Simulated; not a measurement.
# MoGa2, a composed functional: a self-consistent calculation at fixed positions

Program: an electronic-structure code (development build), plane waves with its own PAW datasets. The cell is a known structure type with other elements put in, at an estimated volume. It was generated, and needn't be a real material.

## Input

Lengths are in Å, energies in eV and positions fractional. Keys for the starting density, mixing and convergence are left out.

```yaml
crystal:
  lattice:
    - [2.133505, 3.695335, 0.0]
    - [-2.133505, 3.695335, 0.0]
    - [0.0, 0.0, 3.522314]
  atoms:
    - { symbol: Mo, position: [0.0, 0.0, 0.0] }
    - { symbol: Ga, position: [0.3333, 0.3334, 0.5] }
    - { symbol: Ga, position: [0.6666, 0.6667, 0.5] }
kpoints:
  mp_grid: { grid: [3, 3, 4], shift: [0, 0, 0] }
magnetization:
  spin_polarized: false
scf:
  occupations: { method: fermi_dirac, width: 0.0668 }
hamiltonian:
  pseudopotentials: { kind: paw }
  xc:
    exchange: pbe
    correlation: pbe
    exx: { coeff: 0.249, omega: 0.172 }
basis:
  ecutwfc: 420
```

## Result

The hybrid ran on the mesh above. Its free energy and density were then corrected to a 5×5×5 mesh, by adding the change that a PBE run showed between the two meshes.

- Free energy: -12522.8939 eV per cell, -4174.2980 eV per atom (its zero depends on the PAW datasets)
- Valence electrons: 40
- k-points at the start of the run: 12
- Spin: not polarised

Electrons near each atom are the smooth valence density's integral over a sphere (radii in Å: Mo 1.40, Ga 1.40). The spheres may overlap, only waves up to 11 Å⁻¹ are summed, and the values aren't ionic charges.

| Atom | Electrons |
|---|---|
| Mo 1 | 12.26 |
| Ga 2 | 12.14 |
| Ga 3 | 12.14 |

Long-wave Fourier components of the smooth valence density, as its integral over the cell times exp(-iG·r), in electrons:

| h k l | d, Å | Re | Im |
|---|---|---|---|
| 0 1 0 | 3.695 | -0.79 | 0.00 |
| 1 0 0 | 3.695 | -0.79 | 0.00 |
| 1 1 0 | 3.695 | -0.79 | 0.00 |
| 0 0 1 | 3.522 | -10.7 | 0.00 |
| 0 1 1 | 2.550 | 14.5 | 0.00 |
| 0 1 -1 | 2.550 | 14.5 | 0.00 |
| 1 0 1 | 2.550 | 14.5 | 0.00 |
| 1 0 -1 | 2.550 | 14.5 | 0.00 |
| 1 1 1 | 2.550 | 14.5 | 0.00 |
| 1 1 -1 | 2.550 | 14.5 | 0.00 |
| 1 -1 0 | 2.134 | 19.3 | 0.01 |
| 1 2 0 | 2.134 | 19.3 | 0.00 |
| 2 1 0 | 2.134 | 19.3 | 0.00 |
| 0 2 0 | 1.848 | -2.74 | 0.00 |

This state isn't known to be the ground state.
